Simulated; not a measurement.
# Cu2Sc2O4, r2SCAN: a self-consistent calculation at fixed positions

Program: an electronic-structure code (development build), plane waves with its own PAW datasets. The cell is strained, with displaced atoms. It was generated, and needn't be a real material.

## Input

Lengths are in Å, energies in eV and positions fractional. Keys for the starting density, mixing and convergence are left out.

```yaml
crystal:
  lattice:
    - [1.608541, 2.795122, 0.005318]
    - [-1.613638, 2.798065, 0.008823]
    - [-0.012421, 0.028934, 11.346949]
  atoms:
    - { symbol: Cu, position: [0.35204, 0.294365, 0.245568] }
    - { symbol: Cu, position: [0.622581, 0.715522, 0.747732] }
    - { symbol: Sc, position: [0.008782, 0.006706, 0.00996] }
    - { symbol: Sc, position: [0.997849, 0.972809, 0.493887] }
    - { symbol: O, position: [0.303678, 0.357116, 0.064729] }
    - { symbol: O, position: [0.665651, 0.685003, 0.599028] }
    - { symbol: O, position: [0.309068, 0.343041, 0.409239] }
    - { symbol: O, position: [0.600481, 0.698457, 0.907957] }
kpoints:
  mp_grid: { grid: [6, 6, 2], shift: [0.0, 0.0, 0.5] }
magnetization:
  spin_polarized: false
scf:
  occupations: { method: fermi_dirac, width: 0.014 }
  lower_state_search: "off"
hamiltonian:
  pseudopotentials: { kind: paw }
  xc: r2scan
basis:
  ecutwfc: 500
```

## Result

- Free energy: -19826.6145 eV per cell, -2478.3268 eV per atom (its zero depends on the PAW datasets)
- Energy extrapolated to zero smearing: -19826.6145 eV per cell
- Valence electrons: 84
- k-points at the start of the run: 36
- Spin: not polarised

Electrons near each atom are the smooth valence density's integral over a sphere (radii in Å: Cu 1.40, Sc 1.40, O 0.95). The spheres may overlap, only waves up to 11 Å⁻¹ are summed, and the values aren't ionic charges.

| Atom | Electrons |
|---|---|
| Cu 1 | 18.60 |
| Cu 2 | 19.41 |
| Sc 3 | 10.42 |
| Sc 4 | 9.90 |
| O 5 | 5.86 |
| O 6 | 5.83 |
| O 7 | 5.81 |
| O 8 | 5.78 |

Long-wave Fourier components of the smooth valence density, as its integral over the cell times exp(-iG·r), in electrons:

| h k l | d, Å | Re | Im |
|---|---|---|---|
| 0 0 1 | 11.347 | 0.88 | 0.20 |
| 0 0 2 | 5.673 | -6.60 | -1.01 |
| 0 0 3 | 3.782 | 2.42 | -2.15 |
| 0 0 4 | 2.837 | 30.7 | 1.34 |
| 1 1 0 | 2.797 | -12.9 | -0.65 |
| 0 1 0 | 2.794 | -3.37 | 2.02 |
| 1 0 0 | 2.790 | -15.4 | -3.60 |
| 1 1 1 | 2.719 | 31.2 | -0.76 |
| 0 1 1 | 2.716 | -34.7 | -0.79 |
| 1 1 -1 | 2.712 | -29.3 | -1.96 |
| 0 1 -1 | 2.710 | 34.2 | -2.53 |
| 1 0 1 | 2.709 | -29.1 | -6.04 |
| 1 0 -1 | 2.709 | 26.7 | 1.88 |
| 1 1 2 | 2.513 | 22.0 | 3.26 |

This state isn't known to be the ground state.
